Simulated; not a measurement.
# Rb2PtBr6, PBE: a self-consistent calculation at fixed positions

Program: an electronic-structure code (development build), plane waves with its own PAW datasets. The cell is a known structure type with other elements put in, at an estimated volume. It was generated, and needn't be a real material.

## Input

Lengths are in Å, energies in eV and positions fractional. Keys for the starting density, mixing and convergence are left out.

```yaml
crystal:
  lattice:
    - [0.0, 5.101413, 5.101413]
    - [5.101413, 0.0, 5.101413]
    - [5.101413, 5.101413, 0.0]
  atoms:
    - { symbol: Rb, position: [0.25, 0.25, 0.25] }
    - { symbol: Rb, position: [0.75, 0.75, 0.75] }
    - { symbol: Pt, position: [0.0, 0.0, 0.0] }
    - { symbol: Br, position: [0.76, 0.24, 0.24] }
    - { symbol: Br, position: [0.24, 0.76, 0.24] }
    - { symbol: Br, position: [0.24, 0.76, 0.76] }
    - { symbol: Br, position: [0.76, 0.24, 0.76] }
    - { symbol: Br, position: [0.24, 0.24, 0.76] }
    - { symbol: Br, position: [0.76, 0.76, 0.24] }
kpoints:
  mp_grid: { grid: [3, 3, 3], shift: [0.0, 0.0, 0.0] }
magnetization:
  spin_polarized: false
scf:
  occupations: { method: fermi_dirac, width: 0.1308 }
  lower_state_search: "off"
hamiltonian:
  pseudopotentials: { kind: paw }
  xc: pbe
basis:
  ecutwfc: 420
```

## Result

- Free energy: -35765.7145 eV per cell, -3973.9683 eV per atom (its zero depends on the PAW datasets)
- Energy extrapolated to zero smearing: -35765.7113 eV per cell
- Valence electrons: 78
- k-points at the start of the run: 4
- Spin: not polarised

Electrons near each atom are the smooth valence density's integral over a sphere (radii in Å: Rb 1.40, Pt 1.40, Br 1.40). The spheres may overlap, only waves up to 11 Å⁻¹ are summed, and the values aren't ionic charges.

| Atom | Electrons |
|---|---|
| Rb 1 | 7.45 |
| Rb 2 | 7.45 |
| Pt 3 | 17.15 |
| Br 4 | 6.13 |
| Br 5 | 6.13 |
| Br 6 | 6.13 |
| Br 7 | 6.13 |
| Br 8 | 6.13 |
| Br 9 | 6.13 |

Long-wave Fourier components of the smooth valence density, as its integral over the cell times exp(-iG·r), in electrons:

| h k l | d, Å | Re | Im |
|---|---|---|---|
| 0 0 1 | 5.891 | 17.6 | 0.00 |
| 0 1 0 | 5.891 | 17.6 | 0.00 |
| 1 0 0 | 5.891 | 17.6 | 0.00 |
| 1 1 1 | 5.891 | 17.6 | 0.00 |
| 0 1 1 | 5.101 | 11.9 | 0.00 |
| 1 0 1 | 5.101 | 11.9 | 0.00 |
| 1 1 0 | 5.101 | 11.9 | 0.00 |
| 0 1 -1 | 3.607 | 14.9 | 0.00 |
| 1 0 -1 | 3.607 | 14.9 | 0.00 |
| 1 1 2 | 3.607 | 14.9 | 0.00 |
| 1 2 1 | 3.607 | 14.9 | 0.00 |
| 1 -1 0 | 3.607 | 14.9 | 0.00 |
| 2 1 1 | 3.607 | 14.9 | 0.00 |
| 0 1 2 | 3.076 | 10.6 | 0.00 |

This state isn't known to be the ground state.
